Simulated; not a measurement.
# Re4Co4B4, PBE with spin-orbit coupling: a self-consistent calculation at fixed positions

Program: an electronic-structure code (development build), plane waves with its own PAW datasets. The cell is strained, with displaced atoms. It was generated, and needn't be a real material.

## Input

Lengths are in Å, energies in eV and positions fractional. Keys for the starting density, mixing and convergence are left out.

```yaml
crystal:
  lattice:
    - [5.683158, -0.028404, -0.137129]
    - [-0.016199, 3.31773, 0.0271]
    - [-0.159126, 0.055141, 6.818368]
  atoms:
    - { symbol: Re, position: [0.001088, 0.297252, 0.15099] }
    - { symbol: Re, position: [0.468376, 0.676242, 0.70851] }
    - { symbol: Re, position: [0.53526, 0.237376, 0.30435] }
    - { symbol: Re, position: [0.997072, 0.698596, 0.818941] }
    - { symbol: Co, position: [0.182753, 0.199112, 0.542733] }
    - { symbol: Co, position: [0.338406, 0.734608, 0.06256] }
    - { symbol: Co, position: [0.647449, 0.260986, 0.926776] }
    - { symbol: Co, position: [0.870305, 0.747153, 0.409218] }
    - { symbol: B, position: [0.72939, 0.290705, 0.633987] }
    - { symbol: B, position: [0.742895, 0.751118, 0.134834] }
    - { symbol: B, position: [0.261313, 0.226162, 0.87016] }
    - { symbol: B, position: [0.284917, 0.735843, 0.369379] }
kpoints:
  mp_grid: { grid: [3, 5, 3], shift: [0.0, 0.5, 0.0] }
magnetization:
  noncollinear: true
  spin_orbit: true
scf:
  occupations: { method: fermi_dirac, width: 0.0194 }
hamiltonian:
  pseudopotentials: { kind: paw_fr }
  xc: pbe
basis:
  ecutwfc: 420
```

## Result

- Free energy: -64708.6905 eV per cell, -5392.3909 eV per atom (its zero depends on the PAW datasets)
- Energy extrapolated to zero smearing: -64708.6847 eV per cell
- Valence electrons: 140
- k-points at the start of the run: 23
- Spin: spinor wavefunctions, with every site's spin moment under 0.01 μB

Electrons near each atom are the smooth valence density's integral over a sphere (radii in Å: Re 1.40, Co 1.39, B 1.15). The spheres may overlap, only waves up to 11 Å⁻¹ are summed, and the values aren't ionic charges.

| Atom | Electrons |
|---|---|
| Re 1 | 13.94 |
| Re 2 | 14.08 |
| Re 3 | 13.88 |
| Re 4 | 13.82 |
| Co 5 | 17.26 |
| Co 6 | 17.62 |
| Co 7 | 17.75 |
| Co 8 | 17.27 |
| B 9 | 2.99 |
| B 10 | 3.28 |
| B 11 | 3.26 |
| B 12 | 3.06 |

Long-wave Fourier components of the smooth valence density, as its integral over the cell times exp(-iG·r), in electrons:

| h k l | d, Å | Re | Im |
|---|---|---|---|
| 0 0 1 | 6.812 | 5.62 | -1.87 |
| 1 0 0 | 5.678 | -1.05 | -3.19 |
| 1 0 -1 | 4.467 | -14.9 | 6.64 |
| 1 0 1 | 4.263 | -7.85 | -1.27 |
| 0 0 2 | 3.406 | 9.89 | 6.09 |
| 0 1 0 | 3.317 | -7.57 | -0.30 |
| 0 1 1 | 3.001 | -10.6 | -2.68 |
| 1 0 -2 | 2.984 | 30.6 | -8.98 |
| 0 1 -1 | 2.964 | -3.29 | 4.11 |
| 1 -1 0 | 2.876 | -2.82 | -8.25 |
| 1 0 2 | 2.862 | -22.2 | -6.39 |
| 1 1 0 | 2.853 | 4.14 | 2.18 |
| 2 0 0 | 2.839 | 6.83 | 2.47 |
| 1 -1 -1 | 2.686 | -35.2 | 5.37 |

This state isn't known to be the ground state.
